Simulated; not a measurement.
# Fe2Ti2O6, PBE +U: a self-consistent calculation at fixed positions

Program: an electronic-structure code (development build), plane waves with its own PAW datasets. The cell matches entry 9006335 of the Crystallography Open Database, at 0.968 times its volume per atom.

## Input

Lengths are in Å, energies in eV and positions fractional. Keys for the starting density, mixing and convergence are left out.

```yaml
crystal:
  lattice:
    - [2.53427063, 1.46316098, 4.53767079]
    - [-2.53427063, 1.46316098, 4.53767079]
    - [0.0, -2.92632195, 4.53767079]
  atoms:
    - { symbol: Fe, position: [0.2871, 0.2871, 0.2871], spin: 4.0 }
    - { symbol: Fe, position: [0.7871, 0.7871, 0.7871], spin: -4.0 }
    - { symbol: Ti, position: [0.0, 0.0, 0.0], spin: 1.0 }
    - { symbol: Ti, position: [0.5, 0.5, 0.5], spin: -1.0 }
    - { symbol: O, position: [0.109, 0.3638, 0.7195] }
    - { symbol: O, position: [0.7195, 0.109, 0.3638] }
    - { symbol: O, position: [0.3638, 0.7195, 0.109] }
    - { symbol: O, position: [0.2195, 0.8638, 0.609] }
    - { symbol: O, position: [0.8638, 0.609, 0.2195] }
    - { symbol: O, position: [0.609, 0.2195, 0.8638] }
kpoints:
  mp_grid: { grid: [4, 4, 4], shift: [0.5, 0.5, 0.5] }
magnetization:
  spin_polarized: true
scf:
  occupations: { method: fermi_dirac }
hamiltonian:
  pseudopotentials: { kind: paw }
  xc: pbe
  hubbard:
    projectors: all-electron-ortho-atomic
    sites:
      - { species: Fe, l: d, u_eff: 4.55 }
      - { species: Ti, l: d, u_eff: 4.98 }
basis:
  ecutwfc: 420
```

## Result

- Free energy: -17360.7595 eV per cell, -1736.0759 eV per atom (its zero depends on the PAW datasets)
- Energy extrapolated to zero smearing: -17360.7595 eV per cell
- Valence electrons: 92
- k-points at the start of the run: 32 (the crystal's symmetry wasn't imposed)
- Spin: collinear
- Total spin moment of the cell: about 0.0 μB

Electrons near each atom are the smooth valence density's integral over a sphere (radii in Å: Fe 1.40, Ti 1.40, O 0.95). The spheres may overlap, only waves up to 11 Å⁻¹ are summed, and the values aren't ionic charges. The spin moments are the program's own, from other spheres that don't overlap.

| Atom | Electrons | Spin moment, μB |
|---|---|---|
| Fe 1 | 15.65 | 3.36 |
| Fe 2 | 15.65 | -3.36 |
| Ti 3 | 11.98 | -0.03 |
| Ti 4 | 11.98 | 0.03 |
| O 5 | 5.81 | 0.01 |
| O 6 | 5.81 | 0.00 |
| O 7 | 5.82 | 0.00 |
| O 8 | 5.82 | 0.00 |
| O 9 | 5.81 | -0.01 |
| O 10 | 5.81 | 0.00 |

Long-wave Fourier components of the smooth valence density, as its integral over the cell times exp(-iG·r), in electrons:

| h k l | d, Å | Re | Im |
|---|---|---|---|
| 0 1 1 | 3.689 | -2.40 | 13.3 |
| 1 0 1 | 3.689 | -2.40 | 13.3 |
| 1 1 0 | 3.689 | -2.46 | 13.3 |
| 1 2 1 | 2.690 | 22.1 | -17.7 |
| 2 1 1 | 2.690 | 22.1 | -17.7 |
| 1 1 2 | 2.690 | 22.2 | -17.8 |
| 1 -1 0 | 2.534 | 21.4 | 0.00 |
| 0 1 -1 | 2.534 | 21.6 | 0.00 |
| 1 0 -1 | 2.534 | 21.6 | 0.00 |
| 1 2 2 | 2.314 | 0.02 | -0.02 |
| 2 1 2 | 2.314 | -0.02 | 0.02 |
| 2 2 2 | 2.269 | -8.15 | 4.20 |
| 0 2 1 | 2.213 | -15.8 | -6.01 |
| 2 0 1 | 2.213 | 15.8 | 6.01 |

This state isn't known to be the ground state.
